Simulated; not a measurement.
# Sr2F12Pb2, PBE: a self-consistent calculation at fixed positions

Program: an electronic-structure code (development build), plane waves with its own PAW datasets. The cell is a slab in vacuum. It was generated, and needn't be a real material.

## Input

Lengths are in Å, energies in eV and positions fractional. Keys for the starting density, mixing and convergence are left out.

```yaml
crystal:
  lattice:
    - [5.295924, 0.0, 0.0]
    - [-0.032777, -9.149069, 0.0]
    - [0.0, 0.0, 22.54125905]
  atoms:
    - { symbol: Sr, position: [0.98706, 0.006002, 0.53050038] }
    - { symbol: Sr, position: [0.003369, 0.524588, 0.53115534] }
    - { symbol: F, position: [0.2245, 0.245871, 0.57490515] }
    - { symbol: F, position: [0.79555, 0.757107, 0.58215958] }
    - { symbol: F, position: [0.79485, 0.278012, 0.49432732] }
    - { symbol: F, position: [0.203386, 0.759691, 0.48366125] }
    - { symbol: F, position: [0.784299, 0.736138, 0.48661009] }
    - { symbol: F, position: [0.202171, 0.263243, 0.48850687] }
    - { symbol: F, position: [0.209244, 0.760422, 0.57263863] }
    - { symbol: F, position: [0.804944, 0.239917, 0.59360893] }
    - { symbol: F, position: [0.998794, 0.524917, 0.40639107] }
    - { symbol: F, position: [0.486919, 0.008598, 0.53182976] }
    - { symbol: F, position: [0.501424, 0.986362, 0.41606406] }
    - { symbol: F, position: [0.499357, 0.50254, 0.40974371] }
    - { symbol: Pb, position: [0.529483, 0.272684, 0.41247363] }
    - { symbol: Pb, position: [0.47497, 0.755855, 0.41063828] }
kpoints:
  mp_grid: { grid: [4, 2, 1], shift: [0.5, 0.5, 0.0] }
magnetization:
  spin_polarized: false
scf:
  occupations: { method: fermi_dirac }
hamiltonian:
  pseudopotentials: { kind: paw }
  xc: pbe
basis:
  ecutwfc: 420
efield:
  axis: 3
  dipole_correction: true
```

## Result

- Free energy: -40598.6116 eV per cell, -2537.4132 eV per atom (its zero depends on the PAW datasets)
- Energy extrapolated to zero smearing: -40598.2783 eV per cell
- Valence electrons: 132
- k-points at the start of the run: 4
- Spin: not polarised

Electrons near each atom are the smooth valence density's integral over a sphere (radii in Å: Sr 1.40, F 0.96, Pb 1.40). The spheres may overlap, only waves up to 11 Å⁻¹ are summed, and the values aren't ionic charges.

| Atom | Electrons |
|---|---|
| Sr 1 | 7.89 |
| Sr 2 | 7.91 |
| F 3 | 6.44 |
| F 4 | 6.48 |
| F 5 | 6.62 |
| F 6 | 6.64 |
| F 7 | 6.62 |
| F 8 | 6.57 |
| F 9 | 6.49 |
| F 10 | 6.45 |
| F 11 | 6.55 |
| F 12 | 6.55 |
| F 13 | 6.67 |
| F 14 | 6.70 |
| Pb 15 | 11.83 |
| Pb 16 | 11.89 |

Long-wave Fourier components of the smooth valence density, as the integral over the cell of the density times exp(-iG·r), in electrons:

| h k l | d, Å | Re | Im |
|---|---|---|---|
| 0 0 1 | 22.541 | -119 | -8.87 |
| 0 0 2 | 11.271 | 85.8 | 13.2 |
| 0 1 0 | 9.149 | -1.77 | 2.67 |
| 0 1 1 | 8.477 | 2.65 | 4.47 |
| 0 1 -1 | 8.477 | -1.56 | -9.51 |
| 0 0 3 | 7.514 | -42.6 | -10.8 |
| 0 1 2 | 7.103 | -0.70 | -9.74 |
| 0 1 -2 | 7.103 | 5.79 | 13.8 |
| 0 1 3 | 5.807 | -3.10 | 11.9 |
| 0 1 -3 | 5.807 | -9.01 | -14.4 |
| 0 0 4 | 5.635 | 3.02 | 2.68 |
| 1 0 0 | 5.296 | -6.44 | 0.24 |
| 1 0 1 | 5.155 | 2.47 | 18.8 |
| 1 0 -1 | 5.155 | 4.37 | -18.2 |

This state isn't known to be the ground state.
